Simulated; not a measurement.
# Ga2Pt2Cd2Sb2Te2I2, PBEsol: a self-consistent calculation at fixed positions

Program: an electronic-structure code (development build), plane waves with its own PAW datasets. The cell is a stack of two films. It was generated, and needn't be a real material.

## Input

Lengths are in Å, energies in eV and positions fractional. Keys for the starting density, mixing and convergence are left out.

```yaml
crystal:
  lattice:
    - [7.50394, 0.204182, -0.128865]
    - [-1.403687, -4.053182, 0.025378]
    - [-0.180061, -0.008073, 10.220631]
  atoms:
    - { symbol: Ga, position: [0.614504, 0.639411, 0.053507] }
    - { symbol: Ga, position: [0.166321, 0.852668, 0.1172] }
    - { symbol: Pt, position: [0.252539, 0.42641, 0.223771] }
    - { symbol: Pt, position: [0.844956, 0.725338, 0.280633] }
    - { symbol: Cd, position: [0.512069, 0.017925, 0.233469] }
    - { symbol: Cd, position: [0.848945, 0.20134, 0.057263] }
    - { symbol: Sb, position: [0.997321, 0.409299, 0.691299] }
    - { symbol: Sb, position: [0.515415, 0.104628, 0.665862] }
    - { symbol: Te, position: [0.294927, 0.54541, 0.551347] }
    - { symbol: Te, position: [0.205484, 0.038148, 0.846476] }
    - { symbol: I, position: [0.834059, 0.783271, 0.490426] }
    - { symbol: I, position: [0.650765, 0.692204, 0.860703] }
kpoints:
  mp_grid: { grid: [3, 5, 2], shift: [0.0, 0.0, 0.0] }
magnetization:
  spin_polarized: false
scf:
  occupations: { method: fermi_dirac }
  lower_state_search: "off"
hamiltonian:
  pseudopotentials: { kind: paw }
  xc: pbesol
basis:
  ecutwfc: 420
```

## Result

- Free energy: -90098.5486 eV per cell, -7508.2124 eV per atom (its zero depends on the PAW datasets)
- Energy extrapolated to zero smearing: -90098.4604 eV per cell
- Valence electrons: 198
- k-points at the start of the run: 16
- Spin: not polarised

Electrons near each atom are the smooth valence density's integral over a sphere (radii in Å: Ga 1.40, Pt 1.40, Cd 1.40, Sb 1.40, Te 1.40, I 1.40). The spheres may overlap, only waves up to 11 Å⁻¹ are summed, and the values aren't ionic charges.

| Atom | Electrons |
|---|---|
| Ga 1 | 12.83 |
| Ga 2 | 12.11 |
| Pt 3 | 16.92 |
| Pt 4 | 17.20 |
| Cd 5 | 18.77 |
| Cd 6 | 18.79 |
| Sb 7 | 13.09 |
| Sb 8 | 13.11 |
| Te 9 | 14.22 |
| Te 10 | 14.07 |
| I 11 | 15.48 |
| I 12 | 15.55 |

Long-wave Fourier components of the smooth valence density, as its integral over the cell times exp(-iG·r), in electrons:

| h k l | d, Å | Re | Im |
|---|---|---|---|
| 0 0 1 | 10.216 | 16.8 | -18.2 |
| 1 0 0 | 7.021 | -2.84 | 10.6 |
| 1 0 -1 | 5.876 | -7.83 | 7.18 |
| 1 0 1 | 5.700 | 1.83 | 7.95 |
| 0 0 2 | 5.108 | -20.0 | -31.2 |
| 1 0 -2 | 4.196 | 22.3 | 18.3 |
| 1 -1 0 | 4.176 | 8.39 | 7.77 |
| 1 0 2 | 4.068 | 0.01 | 19.2 |
| 0 1 0 | 4.013 | 3.55 | 18.5 |
| 1 -1 -1 | 3.892 | 0.14 | 0.82 |
| 1 -1 1 | 3.840 | 4.75 | -0.54 |
| 0 1 1 | 3.736 | 24.8 | -11.8 |
| 0 1 -1 | 3.735 | 0.72 | -3.44 |
| 2 0 0 | 3.511 | -18.2 | 3.00 |

This state isn't known to be the ground state.
